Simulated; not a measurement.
# Pd2Th2, r2SCAN: a self-consistent calculation at fixed positions

Program: an electronic-structure code (development build), plane waves with its own PAW datasets. The cell is a known structure type with other elements put in, at an estimated volume. It was generated, and needn't be a real material.

## Input

Lengths are in Å, energies in eV and positions fractional. Keys for the starting density, mixing and convergence are left out.

```yaml
crystal:
  lattice:
    - [4.613304, 0.0, 0.0]
    - [0.0, 4.613304, 0.0]
    - [0.0, 0.0, 4.300018]
  atoms:
    - { symbol: Pd, position: [0.5, 0.5, 0.0] }
    - { symbol: Pd, position: [0.0, 0.0, 0.0] }
    - { symbol: Th, position: [0.0, 0.5, 0.5] }
    - { symbol: Th, position: [0.5, 0.0, 0.5] }
kpoints:
  mp_grid: { grid: [4, 4, 4], shift: [0.5, 0.5, 0.5] }
magnetization:
  spin_polarized: false
scf:
  occupations: { method: fermi_dirac }
  lower_state_search: "off"
hamiltonian:
  pseudopotentials: { kind: paw }
  xc: r2scan
basis:
  ecutwfc: 500
```

## Result

- Free energy: -40462.7866 eV per cell, -10115.6966 eV per atom (its zero depends on the PAW datasets)
- Energy extrapolated to zero smearing: -40462.7231 eV per cell
- Valence electrons: 60
- k-points at the start of the run: 6
- Spin: not polarised

Electrons near each atom are the smooth valence density's integral over a sphere (radii in Å: Pd 1.40, Th 1.40). The spheres may overlap, only waves up to 11 Å⁻¹ are summed, and the values aren't ionic charges.

| Atom | Electrons |
|---|---|
| Pd 1 | 17.36 |
| Pd 2 | 17.36 |
| Th 3 | 8.65 |
| Th 4 | 8.65 |

Long-wave Fourier components of the smooth valence density, as the integral over the cell of the density times exp(-iG·r), in electrons:

| h k l | d, Å | Re | Im |
|---|---|---|---|
| 0 0 1 | 4.300 | 15.6 | 0.00 |
| 1 1 0 | 3.262 | 16.1 | 0.00 |
| 1 -1 0 | 3.262 | 16.1 | 0.00 |
| 1 1 1 | 2.599 | 25.8 | 0.00 |
| 1 1 -1 | 2.599 | 25.8 | 0.00 |
| 1 -1 1 | 2.599 | 25.8 | 0.00 |
| 1 -1 -1 | 2.599 | 25.8 | 0.00 |
| 0 2 0 | 2.307 | 21.5 | 0.00 |
| 2 0 0 | 2.307 | 21.5 | 0.00 |
| 0 0 2 | 2.150 | 19.3 | 0.00 |
| 0 2 1 | 2.033 | 12.8 | 0.00 |
| 0 2 -1 | 2.033 | 12.8 | 0.00 |
| 2 0 1 | 2.033 | 12.8 | 0.00 |
| 2 0 -1 | 2.033 | 12.8 | 0.00 |

This state isn't known to be the ground state.
